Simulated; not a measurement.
# La2Fe2O6, a composed functional: a self-consistent calculation at fixed positions

Program: an electronic-structure code (development build), plane waves with its own PAW datasets. The cell is disordered. It was generated, and needn't be a real material.

## Input

Lengths are in Å, energies in eV and positions fractional. Keys for the starting density, mixing and convergence are left out.

```yaml
crystal:
  lattice:
    - [4.313668, 0.087064, -0.490769]
    - [-1.033568, 5.853407, -0.017325]
    - [2.645551, -0.856585, 5.132364]
  atoms:
    - { symbol: La, position: [0.28995, 0.941912, 0.655328] }
    - { symbol: La, position: [0.953944, 0.179492, 0.251199] }
    - { symbol: Fe, position: [0.562655, 0.495349, 0.155041] }
    - { symbol: Fe, position: [0.671348, 0.567183, 0.639892] }
    - { symbol: O, position: [0.080402, 0.5878, 0.078504] }
    - { symbol: O, position: [0.313269, 0.787023, 0.211536] }
    - { symbol: O, position: [0.152996, 0.502621, 0.595477] }
    - { symbol: O, position: [0.325999, 0.369549, 0.883106] }
    - { symbol: O, position: [0.501944, 0.989883, 0.040149] }
    - { symbol: O, position: [0.908573, 0.789411, 0.384318] }
kpoints:
  mp_grid: { grid: [5, 3, 4], shift: [0.0, 0.0, 0.5] }
magnetization:
  spin_polarized: false
scf:
  occupations: { method: fermi_dirac, width: 0.0608 }
  lower_state_search: "off"
hamiltonian:
  pseudopotentials: { kind: paw }
  xc: { exchange: r2scan, correlation: pbe }
basis:
  ecutwfc: 500
```

## Result

- Free energy: -24896.8787 eV per cell, -2489.6879 eV per atom (its zero depends on the PAW datasets)
- Energy extrapolated to zero smearing: -24896.8457 eV per cell
- Valence electrons: 90
- k-points at the start of the run: 30
- Spin: not polarised

Electrons near each atom are the smooth valence density's integral over a sphere (radii in Å: La 1.40, Fe 1.40, O 0.95). The spheres may overlap, only waves up to 11 Å⁻¹ are summed, and the values aren't ionic charges.

| Atom | Electrons |
|---|---|
| La 1 | 8.20 |
| La 2 | 8.26 |
| Fe 3 | 15.42 |
| Fe 4 | 15.55 |
| O 5 | 5.50 |
| O 6 | 5.61 |
| O 7 | 5.56 |
| O 8 | 5.60 |
| O 9 | 5.57 |
| O 10 | 5.65 |

Long-wave Fourier components of the smooth valence density, as its integral over the cell times exp(-iG·r), in electrons:

| h k l | d, Å | Re | Im |
|---|---|---|---|
| 0 1 0 | 5.771 | -22.8 | 11.1 |
| 0 0 1 | 5.377 | 1.36 | -8.14 |
| 0 1 -1 | 4.360 | -0.47 | -5.08 |
| 1 0 0 | 4.058 | -11.9 | -0.43 |
| 1 0 1 | 3.908 | -7.62 | -9.60 |
| 1 -1 1 | 3.614 | 0.59 | 6.83 |
| 0 1 1 | 3.612 | 0.44 | -10.1 |
| 1 -1 0 | 3.454 | 9.96 | -8.81 |
| 1 1 0 | 3.200 | 6.34 | -10.2 |
| 1 1 1 | 2.956 | 4.48 | -6.66 |
| 0 2 0 | 2.886 | 21.6 | -2.94 |
| 1 0 -1 | 2.826 | -10.8 | -5.04 |
| 0 2 -1 | 2.767 | 2.81 | -3.62 |
| 0 0 2 | 2.688 | -5.60 | -26.2 |

This state isn't known to be the ground state.
